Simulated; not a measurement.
# Li4In4S8, r2SCAN: a self-consistent calculation at fixed positions

Program: an electronic-structure code (development build), plane waves with its own PAW datasets. The cell is a slab in vacuum. It was generated, and needn't be a real material.

## Input

Lengths are in Å, energies in eV and positions fractional. Keys for the starting density, mixing and convergence are left out.

```yaml
crystal:
  lattice:
    - [6.944882, 0.0, 0.0]
    - [0.111777, -10.462918, 0.0]
    - [0.0, 0.0, 21.94366317]
  atoms:
    - { symbol: Li, position: [0.110563, 0.745265, 0.44985154] }
    - { symbol: Li, position: [0.583116, 0.935584, 0.38958477] }
    - { symbol: Li, position: [0.922633, 0.423215, 0.38735556] }
    - { symbol: Li, position: [0.398852, 0.245958, 0.4579705] }
    - { symbol: In, position: [0.412256, 0.937601, 0.56147225] }
    - { symbol: In, position: [0.916702, 0.095194, 0.50395123] }
    - { symbol: In, position: [0.583384, 0.59882, 0.52224396] }
    - { symbol: In, position: [0.04436, 0.444658, 0.57034297] }
    - { symbol: S, position: [0.585552, 0.122428, 0.54669239] }
    - { symbol: S, position: [0.099626, 0.007345, 0.61264444] }
    - { symbol: S, position: [0.412868, 0.484854, 0.59492706] }
    - { symbol: S, position: [0.908042, 0.661553, 0.54780299] }
    - { symbol: S, position: [0.390696, 0.797993, 0.4728693] }
    - { symbol: S, position: [0.891523, 0.93951, 0.42245488] }
    - { symbol: S, position: [0.578167, 0.432547, 0.42534964] }
    - { symbol: S, position: [0.064682, 0.294895, 0.4897681] }
kpoints:
  mp_grid: { grid: [3, 2, 1], shift: [0.5, 0.5, 0.0] }
magnetization:
  spin_polarized: false
scf:
  occupations: { method: cold, width: 0.0115 }
  lower_state_search: "off"
hamiltonian:
  pseudopotentials: { kind: paw }
  xc: r2scan
efield:
  axis: 3
  dipole_correction: true
basis:
  ecutwfc: 500
```

## Result

- Free energy: -30522.7623 eV per cell, -1907.6726 eV per atom (its zero depends on the PAW datasets)
- Energy extrapolated to zero smearing: -30522.7623 eV per cell
- Valence electrons: 112
- k-points at the start of the run: 3
- Spin: not polarised

Electrons near each atom are the smooth valence density's integral over a sphere (radii in Å: Li 1.40, In 1.40, S 1.32). The spheres may overlap, only waves up to 11 Å⁻¹ are summed, and the values aren't ionic charges.

| Atom | Electrons |
|---|---|
| Li 1 | 2.83 |
| Li 2 | 2.53 |
| Li 3 | 2.30 |
| Li 4 | 2.57 |
| In 5 | 11.47 |
| In 6 | 11.47 |
| In 7 | 11.46 |
| In 8 | 11.33 |
| S 9 | 5.36 |
| S 10 | 5.10 |
| S 11 | 5.27 |
| S 12 | 5.25 |
| S 13 | 5.39 |
| S 14 | 5.32 |
| S 15 | 5.21 |
| S 16 | 5.45 |

Long-wave Fourier components of the smooth valence density, as its integral over the cell times exp(-iG·r), in electrons:

| h k l | d, Å | Re | Im |
|---|---|---|---|
| 0 0 1 | 21.944 | -102 | 10.9 |
| 0 0 2 | 10.972 | 76.5 | -18.9 |
| 0 1 0 | 10.463 | 1.44 | 0.36 |
| 0 1 1 | 9.444 | -1.35 | -1.59 |
| 0 1 -1 | 9.444 | -1.16 | 0.79 |
| 0 1 2 | 7.572 | 1.35 | 3.05 |
| 0 1 -2 | 7.572 | 0.61 | -2.22 |
| 0 0 3 | 7.315 | -44.4 | 22.3 |
| 1 0 0 | 6.944 | 0.77 | 1.87 |
| 1 0 1 | 6.621 | 7.02 | -1.83 |
| 1 0 -1 | 6.621 | -7.72 | -3.08 |
| 0 1 3 | 5.995 | -2.13 | -4.32 |
| 0 1 -3 | 5.995 | -0.30 | 3.92 |
| 1 0 2 | 5.868 | -11.6 | 3.39 |

This state isn't known to be the ground state.
